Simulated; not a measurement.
# F, a composed functional: a self-consistent calculation at fixed positions

Program: an electronic-structure code (development build), plane waves with its own PAW datasets. The system is an isolated atom, molecule or cluster in a periodic box.

## Input

Lengths are in Å, energies in eV and positions fractional. Keys for the starting density, mixing and convergence are left out.

```yaml
crystal:
  lattice:
    - [7.045941, 0.0, 0.0]
    - [0.0, 7.045941, 0.0]
    - [0.0, 0.0, 7.045941]
  atoms:
    - { symbol: F, position: [0.5, 0.5, 0.5], spin: 1.0 }
kpoints:
  mp_grid: { grid: [1, 1, 1], shift: [0, 0, 0] }
magnetization:
  spin_polarized: true
scf:
  occupations: { method: gaussian, width: 0.1179 }
hamiltonian:
  pseudopotentials: { kind: paw }
  xc:
    exchange: pbe
    correlation: pbe
    exx: { coeff: 0.399, omega: 0.265 }
basis:
  ecutwfc: 420
```

## Result

- Free energy: -804.4902 eV per cell, -804.4902 eV per atom (its zero depends on the PAW datasets)
- Valence electrons: 7
- Spin: collinear
- Total spin moment of the cell: about 1.0 μB

Electrons near each atom are the smooth valence density's integral over a sphere (radii in Å: F 0.96). The spheres may overlap, only waves up to 11 Å⁻¹ are summed, and the values aren't ionic charges. The spin moments are the program's own, from other spheres that don't overlap.

| Atom | Electrons | Spin moment, μB |
|---|---|---|
| F 1 | 6.28 | 1.00 |

Long-wave Fourier components of the smooth valence density, as its integral over the cell times exp(-iG·r), in electrons:

| h k l | d, Å | Re | Im |
|---|---|---|---|
| 0 0 1 | 7.046 | -6.63 | 0.00 |
| 0 1 0 | 7.046 | -6.64 | 0.00 |
| 1 0 0 | 7.046 | -6.62 | 0.00 |
| 0 1 1 | 4.982 | 6.25 | 0.00 |
| 0 1 -1 | 4.982 | 6.34 | 0.00 |
| 1 0 1 | 4.982 | 6.25 | 0.00 |
| 1 0 -1 | 4.982 | 6.31 | 0.00 |
| 1 1 0 | 4.982 | 6.34 | 0.00 |
| 1 -1 0 | 4.982 | 6.25 | 0.00 |
| 1 1 1 | 4.068 | -5.94 | 0.00 |
| 1 1 -1 | 4.068 | -6.09 | 0.00 |
| 1 -1 1 | 4.068 | -5.95 | 0.00 |
| 1 -1 -1 | 4.068 | -5.92 | 0.00 |
| 0 0 2 | 3.523 | 5.67 | 0.00 |

This state isn't known to be the ground state.
